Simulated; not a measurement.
# SnSiCNOH9, r2SCAN: a self-consistent calculation at fixed positions

Program: an electronic-structure code (development build), plane waves with its own PAW datasets. The system is an isolated atom, molecule or cluster in a periodic box.

## Input

Lengths are in Å, energies in eV and positions fractional. Keys for the starting density, mixing and convergence are left out.

```yaml
crystal:
  lattice:
    - [15.404932, 0.0, 0.0]
    - [0.0, 15.605393, 0.0]
    - [0.0, 0.0, 14.48987]
  atoms:
    - { symbol: Sn, position: [0.56470247, 0.573048631, 0.552882414] }
    - { symbol: Si, position: [0.500185628, 0.500791601, 0.41614721] }
    - { symbol: C, position: [0.402535606, 0.443099964, 0.450579161] }
    - { symbol: "N", position: [0.425031479, 0.358267406, 0.500263772] }
    - { symbol: O, position: [0.352475349, 0.32274812, 0.513048311] }
    - { symbol: H, position: [0.534521825, 0.67725188, 0.557593111] }
    - { symbol: H, position: [0.532176079, 0.52689264, 0.652404649] }
    - { symbol: H, position: [0.673052017, 0.571159006, 0.549890946] }
    - { symbol: H, position: [0.483085421, 0.562825936, 0.347595351] }
    - { symbol: H, position: [0.564815508, 0.442653274, 0.378069639] }
    - { symbol: H, position: [0.361058793, 0.480183186, 0.498846888] }
    - { symbol: H, position: [0.366270939, 0.427462617, 0.388419352] }
    - { symbol: H, position: [0.457567856, 0.377602162, 0.558741509] }
    - { symbol: H, position: [0.326947983, 0.345428947, 0.563042781] }
kpoints:
  mp_grid: { grid: [1, 1, 1], shift: [0.0, 0.0, 0.0] }
magnetization:
  spin_polarized: false
scf:
  occupations: { method: fixed }
  lower_state_search: "off"
hamiltonian:
  pseudopotentials: { kind: paw }
  xc: r2scan
basis:
  ecutwfc: 500
```

## Result

- Free energy: -8021.9887 eV per cell, -572.9992 eV per atom (its zero depends on the PAW datasets)
- Valence electrons: 42
- k-points at the start of the run: 1
- Spin: not polarised

Electrons near each atom are the smooth valence density's integral over a sphere (radii in Å: Sn 1.40, Si 1.40, C 1.06, N 1.02, O 0.95, H 0.66). The spheres may overlap, only waves up to 11 Å⁻¹ are summed, and the values aren't ionic charges.

| Atom | Electrons |
|---|---|
| Sn 1 | 12.67 |
| Si 2 | 4.23 |
| C 3 | 4.54 |
| N 4 | 5.84 |
| O 5 | 6.29 |
| H 6 | 0.67 |
| H 7 | 0.67 |
| H 8 | 0.68 |
| H 9 | 0.77 |
| H 10 | 0.74 |
| H 11 | 0.86 |
| H 12 | 0.88 |
| H 13 | 0.96 |
| H 14 | 1.27 |

Long-wave Fourier components of the smooth valence density, as its integral over the cell times exp(-iG·r), in electrons:

| h k l | d, Å | Re | Im |
|---|---|---|---|
| 0 1 0 | 15.605 | -32.5 | -5.02 |
| 1 0 0 | 15.405 | -34.5 | -4.79 |
| 0 0 1 | 14.490 | -37.9 | 1.79 |
| 1 1 0 | 10.963 | 16.6 | 3.71 |
| 1 -1 0 | 10.963 | 38.0 | -0.93 |
| 0 1 1 | 10.618 | 26.7 | 4.41 |
| 0 1 -1 | 10.618 | 31.2 | 6.14 |
| 1 0 1 | 10.555 | 28.4 | 3.55 |
| 1 0 -1 | 10.555 | 33.3 | 6.28 |
| 1 1 1 | 8.743 | -9.43 | -4.80 |
| 1 1 -1 | 8.743 | -18.4 | -3.62 |
| 1 -1 1 | 8.743 | -34.1 | 3.00 |
| 1 -1 -1 | 8.743 | -34.7 | -0.84 |
| 0 2 0 | 7.803 | 12.6 | 2.19 |

This state isn't known to be the ground state.
